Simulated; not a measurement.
# WCu2S4, r2SCAN: a self-consistent calculation at fixed positions

Program: an electronic-structure code (development build), plane waves with its own PAW datasets. The cell matches entry 7117863 of the Crystallography Open Database, at 0.965 times its volume per atom.

## Input

Lengths are in Å, energies in eV and positions fractional. Keys for the starting density, mixing and convergence are left out.

```yaml
crystal:
  lattice:
    - [-2.69016311, 2.69016311, 4.97521165]
    - [2.69016311, -2.69016311, 4.97521165]
    - [2.69016311, 2.69016311, -4.97521165]
  atoms:
    - { symbol: W, position: [0.0, 0.0, 0.0] }
    - { symbol: Cu, position: [0.0, 0.5, 0.5] }
    - { symbol: Cu, position: [0.5, 0.0, 0.5] }
    - { symbol: S, position: [0.357, 0.357, 0.4762] }
    - { symbol: S, position: [0.643, 0.1192, 0.0] }
    - { symbol: S, position: [0.8808, 0.8808, 0.5238] }
    - { symbol: S, position: [0.1192, 0.643, 0.0] }
kpoints:
  mp_grid: { grid: [4, 4, 5], shift: [0.0, 0.0, 0.0] }
magnetization:
  spin_polarized: false
scf:
  occupations: { method: tetrahedron }
hamiltonian:
  pseudopotentials: { kind: paw }
  xc: r2scan
basis:
  ecutwfc: 500
```

## Result

- Free energy: -27286.4453 eV per cell, -3898.0636 eV per atom (its zero depends on the PAW datasets)
- Valence electrons: 76
- k-points at the start of the run: 27
- Spin: not polarised

Electrons near each atom are the smooth valence density's integral over a sphere (radii in Å: W 1.40, Cu 1.40, S 1.32). The spheres may overlap, only waves up to 11 Å⁻¹ are summed, and the values aren't ionic charges.

| Atom | Electrons |
|---|---|
| W 1 | 13.25 |
| Cu 2 | 19.10 |
| Cu 3 | 19.10 |
| S 4 | 5.63 |
| S 5 | 5.63 |
| S 6 | 5.63 |
| S 7 | 5.63 |

Long-wave Fourier components of the smooth valence density, as its integral over the cell times exp(-iG·r), in electrons:

| h k l | d, Å | Re | Im |
|---|---|---|---|
| 1 1 -1 | 4.975 | 46.1 | 0.00 |
| 0 1 0 | 4.733 | 11.4 | 0.00 |
| 0 1 -1 | 4.733 | 11.4 | 0.00 |
| 1 0 0 | 4.733 | 11.4 | 0.00 |
| 1 0 -1 | 4.733 | 11.4 | 0.00 |
| 0 0 1 | 3.804 | -22.6 | 0.00 |
| 1 -1 0 | 3.804 | -22.6 | 0.00 |
| 0 2 -1 | 3.022 | -21.9 | -10.5 |
| 1 1 0 | 3.022 | -21.9 | 10.5 |
| 1 1 -2 | 3.022 | -21.9 | 10.5 |
| 2 0 -1 | 3.022 | -21.9 | -10.5 |
| 1 2 -2 | 2.823 | 6.32 | 0.00 |
| 1 2 -1 | 2.823 | 6.32 | 0.00 |
| 2 1 -2 | 2.823 | 6.32 | 0.00 |

This state isn't known to be the ground state.
